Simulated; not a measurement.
# Cd6Tm2, a composed functional: a self-consistent calculation at fixed positions

Program: an electronic-structure code (development build), plane waves with its own PAW datasets. The cell matches entry 1524116 of the Crystallography Open Database, at 1.033 times its volume per atom.

## Input

Lengths are in Å, energies in eV and positions fractional. Keys for the starting density, mixing and convergence are left out.

```yaml
crystal:
  lattice:
    - [3.590422, 5.366677, 0.0]
    - [3.590422, -5.366677, 0.0]
    - [0.0, 0.0, -4.84755]
  atoms:
    - { symbol: Cd, position: [0.8249, 0.1751, 0.75] }
    - { symbol: Cd, position: [0.1751, 0.8249, 0.25] }
    - { symbol: Cd, position: [0.3079, 0.1179, 0.75] }
    - { symbol: Cd, position: [0.6921, 0.8821, 0.25] }
    - { symbol: Cd, position: [0.1179, 0.3079, 0.25] }
    - { symbol: Cd, position: [0.8821, 0.6921, 0.75] }
    - { symbol: Tm, position: [0.3679, 0.6321, 0.75] }
    - { symbol: Tm, position: [0.6321, 0.3679, 0.25] }
kpoints:
  mp_grid: { grid: [3, 3, 4], shift: [0.0, 0.0, 0.0] }
magnetization:
  spin_polarized: false
scf:
  occupations: { method: tetrahedron }
  lower_state_search: "off"
hamiltonian:
  pseudopotentials: { kind: paw }
  xc:
    exchange: { pbe: { weight: 1.0, kappa: 1.138, mu: 0.2774 } }
    correlation: lyp
basis:
  ecutwfc: 420
```

## Result

- Free energy: -75795.9631 eV per cell, -9474.4954 eV per atom (its zero depends on the PAW datasets)
- Valence electrons: 166
- k-points at the start of the run: 12
- Spin: not polarised

Electrons near each atom are the smooth valence density's integral over a sphere (radii in Å: Cd 1.40, Tm 1.40). The spheres may overlap, only waves up to 11 Å⁻¹ are summed, and the values aren't ionic charges.

| Atom | Electrons |
|---|---|
| Cd 1 | 18.83 |
| Cd 2 | 18.83 |
| Cd 3 | 18.84 |
| Cd 4 | 18.84 |
| Cd 5 | 18.84 |
| Cd 6 | 18.84 |
| Tm 7 | 20.90 |
| Tm 8 | 20.90 |

Long-wave Fourier components of the smooth valence density, as its integral over the cell times exp(-iG·r), in electrons:

| h k l | d, Å | Re | Im |
|---|---|---|---|
| 0 1 0 | 5.968 | 2.21 | 0.00 |
| 1 0 0 | 5.968 | 2.21 | 0.00 |
| 1 -1 0 | 5.367 | 1.59 | 0.00 |
| 0 1 1 | 3.763 | -6.67 | 0.00 |
| 0 1 -1 | 3.763 | 6.67 | 0.00 |
| 1 0 1 | 3.763 | 6.67 | 0.00 |
| 1 0 -1 | 3.763 | -6.67 | 0.00 |
| 1 -1 1 | 3.597 | -2.86 | 0.00 |
| 1 -1 -1 | 3.597 | 2.86 | 0.00 |
| 1 1 0 | 3.590 | 11.0 | 0.00 |
| 1 -2 0 | 3.202 | -4.66 | 0.00 |
| 2 -1 0 | 3.202 | -4.66 | 0.00 |
| 0 2 0 | 2.984 | -36.4 | 0.00 |
| 2 0 0 | 2.984 | -36.4 | 0.00 |

This state isn't known to be the ground state.
